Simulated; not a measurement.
# Mn2, PBE: a self-consistent calculation at fixed positions

Program: an electronic-structure code (development build), plane waves with its own PAW datasets. The cell is a known structure type with other elements put in, at an estimated volume. It was generated, and needn't be a real material.

## Input

Lengths are in Å, energies in eV and positions fractional. Keys for the starting density, mixing and convergence are left out.

```yaml
crystal:
  lattice:
    - [2.68820857, 0.0, 0.0]
    - [-1.34410428, 2.32805691, 0.0]
    - [0.0, 0.0, 4.35489788]
  atoms:
    - { symbol: Mn, position: [0.333333333, 0.666666667, 0.25], spin: 3.34, spin_axis: [0.0, 0.0, 1.0] }
    - { symbol: Mn, position: [0.666666667, 0.333333333, 0.75], spin: 3.34, spin_axis: [0.86603, 0.0, 0.5] }
kpoints:
  mp_grid: { grid: [8, 8, 4], shift: [0.0, 0.0, 0.5] }
magnetization:
  noncollinear: true
  spin_orbit: false
scf:
  occupations: { method: gaussian, width: 0.1269 }
hamiltonian:
  pseudopotentials: { kind: paw }
  xc: pbe
basis:
  ecutwfc: 420
```

## Result

The moments were held by a constraint that the input above leaves out: spin_locking {"lock_directions": true}.

- Free energy: -7796.6959 eV per cell, -3898.3480 eV per atom (its zero depends on the PAW datasets)
- Energy extrapolated to zero smearing: -7796.6786 eV per cell
- Valence electrons: 30
- k-points at the start of the run: 20
- Spin: spinor wavefunctions
- Total spin moment of the cell: about (2.3, 0.0, 3.9) μB

Electrons near each atom are the smooth valence density's integral over a sphere (radii in Å: Mn 1.40). The spheres may overlap, only waves up to 11 Å⁻¹ are summed, and the values aren't ionic charges. The spin moments are the program's own, under a smooth weight round each atom that overlaps its neighbours', so an atom can show some of a neighbour's spin and they needn't add up to the total.

| Atom | Electrons | Spin moment (x, y, z), μB |
|---|---|---|
| Mn 1 | 14.53 | 0.03, 0.00, 2.43 |
| Mn 2 | 14.53 | 2.10, 0.00, 1.24 |

Long-wave Fourier components of the smooth valence density, as its integral over the cell times exp(-iG·r), in electrons:

| h k l | d, Å | Re | Im |
|---|---|---|---|
| 1 0 0 | 2.328 | -8.61 | 0.00 |
| 0 1 0 | 2.328 | -8.61 | 0.00 |
| 1 -1 0 | 2.328 | -8.61 | 0.00 |
| 0 0 2 | 2.177 | -16.2 | 0.00 |
| 1 0 1 | 2.053 | -13.2 | 0.00 |
| 1 0 -1 | 2.053 | 13.2 | 0.00 |
| 0 1 1 | 2.053 | 13.2 | 0.00 |
| 0 1 -1 | 2.053 | -13.2 | 0.00 |
| 1 -1 1 | 2.053 | 13.2 | 0.00 |
| 1 -1 -1 | 2.053 | -13.2 | 0.00 |
| 1 0 2 | 1.590 | 5.72 | 0.00 |
| 1 0 -2 | 1.590 | 5.72 | 0.00 |
| 0 1 2 | 1.590 | 5.72 | 0.00 |
| 0 1 -2 | 1.590 | 5.72 | 0.00 |
